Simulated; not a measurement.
# Sb2Cl4Al3As3, a composed functional: a self-consistent calculation at fixed positions

Program: an electronic-structure code (development build), plane waves with its own PAW datasets. The cell is a stack of two films. It was generated, and needn't be a real material.

## Input

Lengths are in Å, energies in eV and positions fractional. Keys for the starting density, mixing and convergence are left out.

```yaml
crystal:
  lattice:
    - [4.511126, -0.039425, 0.038998]
    - [-2.289706, 3.757031, 0.07427]
    - [0.159108, 0.441753, 17.95112]
  atoms:
    - { symbol: Sb, position: [0.704022, 0.520272, 0.130553] }
    - { symbol: Sb, position: [0.022268, 0.204674, 0.399247] }
    - { symbol: Cl, position: [0.057396, 0.205135, 0.201893] }
    - { symbol: Cl, position: [0.331012, 0.883214, 0.470719] }
    - { symbol: Cl, position: [0.384165, 0.862678, 0.06298] }
    - { symbol: Cl, position: [0.686051, 0.552196, 0.336511] }
    - { symbol: Al, position: [0.665681, 0.29564, 0.608637] }
    - { symbol: Al, position: [0.993715, 0.93396, 0.75152] }
    - { symbol: Al, position: [0.29965, 0.613518, 0.90259] }
    - { symbol: As, position: [0.973704, 0.943107, 0.641766] }
    - { symbol: As, position: [0.325571, 0.626004, 0.782883] }
    - { symbol: As, position: [0.630483, 0.242256, 0.938247] }
kpoints:
  mp_grid: { grid: [5, 5, 1], shift: [0.0, 0.5, 0.5] }
magnetization:
  spin_polarized: false
scf:
  occupations: { method: cold, width: 0.275 }
  lower_state_search: "off"
hamiltonian:
  pseudopotentials: { kind: paw }
  xc: { exchange: r2scan, correlation: pbe }
basis:
  ecutwfc: 500
```

## Result

- Free energy: -33544.9101 eV per cell, -2795.4092 eV per atom (its zero depends on the PAW datasets)
- Energy extrapolated to zero smearing: -33544.9096 eV per cell
- Valence electrons: 112
- k-points at the start of the run: 13
- Spin: not polarised

Electrons near each atom are the smooth valence density's integral over a sphere (radii in Å: Sb 1.40, Cl 1.28, Al 1.40, As 1.40). The spheres may overlap, only waves up to 11 Å⁻¹ are summed, and the values aren't ionic charges.

| Atom | Electrons |
|---|---|
| Sb 1 | 12.71 |
| Sb 2 | 12.76 |
| Cl 3 | 6.20 |
| Cl 4 | 6.21 |
| Cl 5 | 6.24 |
| Cl 6 | 6.21 |
| Al 7 | 1.73 |
| Al 8 | 2.57 |
| Al 9 | 2.24 |
| As 10 | 14.46 |
| As 11 | 14.37 |
| As 12 | 14.05 |

Long-wave Fourier components of the smooth valence density, as its integral over the cell times exp(-iG·r), in electrons:

| h k l | d, Å | Re | Im |
|---|---|---|---|
| 0 0 1 | 17.932 | 3.86 | 2.11 |
| 0 0 2 | 8.966 | -1.56 | 0.99 |
| 0 0 3 | 5.977 | 2.43 | -16.0 |
| 0 0 4 | 4.483 | -21.2 | 15.5 |
| 1 -1 0 | 3.893 | 4.38 | 0.66 |
| 1 0 0 | 3.829 | 2.80 | 4.02 |
| 1 -1 -1 | 3.812 | -10.4 | -5.29 |
| 1 -1 1 | 3.796 | -23.9 | -17.3 |
| 1 0 1 | 3.776 | -12.5 | 6.04 |
| 0 1 0 | 3.733 | -0.93 | -4.10 |
| 1 0 -1 | 3.714 | -36.1 | 13.1 |
| 0 1 1 | 3.692 | -28.4 | 4.10 |
| 0 1 -1 | 3.619 | -2.71 | -10.6 |
| 0 0 5 | 3.586 | 10.7 | 10.5 |

This state isn't known to be the ground state.
